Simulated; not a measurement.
# Rh2Sn, r2SCAN: a self-consistent calculation at fixed positions

Program: an electronic-structure code (development build), plane waves with its own PAW datasets. The cell is a known structure type with other elements put in, at an estimated volume. It was generated, and needn't be a real material.

## Input

Lengths are in Å, energies in eV and positions fractional. Keys for the starting density, mixing and convergence are left out.

```yaml
crystal:
  lattice:
    - [0.0, 2.856886, 2.856886]
    - [2.856886, 0.0, 2.856886]
    - [2.856886, 2.856886, 0.0]
  atoms:
    - { symbol: Rh, position: [0.25, 0.25, 0.25] }
    - { symbol: Rh, position: [0.75, 0.75, 0.75] }
    - { symbol: Sn, position: [0.0, 0.0, 0.0] }
kpoints:
  mp_grid: { grid: [6, 6, 6], shift: [0.0, 0.0, 0.0] }
magnetization:
  spin_polarized: false
scf:
  occupations: { method: fermi_dirac, width: 0.0106 }
  lower_state_search: "off"
hamiltonian:
  pseudopotentials: { kind: paw }
  xc: r2scan
basis:
  ecutwfc: 500
```

## Result

- Free energy: -18868.7435 eV per cell, -6289.5812 eV per atom (its zero depends on the PAW datasets)
- Energy extrapolated to zero smearing: -18868.7431 eV per cell
- Valence electrons: 48
- k-points at the start of the run: 16
- Spin: not polarised

Electrons near each atom are the smooth valence density's integral over a sphere (radii in Å: Rh 1.40, Sn 1.40). The spheres may overlap, only waves up to 11 Å⁻¹ are summed, and the values aren't ionic charges.

| Atom | Electrons |
|---|---|
| Rh 1 | 16.70 |
| Rh 2 | 16.70 |
| Sn 3 | 13.19 |

Long-wave Fourier components of the smooth valence density, as the integral over the cell of the density times exp(-iG·r), in electrons:

| h k l | d, Å | Re | Im |
|---|---|---|---|
| 0 0 1 | 3.299 | 8.80 | 0.00 |
| 0 1 0 | 3.299 | 8.80 | 0.00 |
| 1 0 0 | 3.299 | 8.80 | 0.00 |
| 1 1 1 | 3.299 | 8.80 | 0.00 |
| 0 1 1 | 2.857 | -12.8 | 0.00 |
| 1 0 1 | 2.857 | -12.8 | 0.00 |
| 1 1 0 | 2.857 | -12.8 | 0.00 |
| 0 1 -1 | 2.020 | 18.9 | 0.00 |
| 1 0 -1 | 2.020 | 18.9 | 0.00 |
| 1 1 2 | 2.020 | 18.9 | 0.00 |
| 1 2 1 | 2.020 | 18.9 | 0.00 |
| 1 -1 0 | 2.020 | 18.9 | 0.00 |
| 2 1 1 | 2.020 | 18.9 | 0.00 |
| 0 1 2 | 1.723 | 4.11 | 0.00 |

This state isn't known to be the ground state.
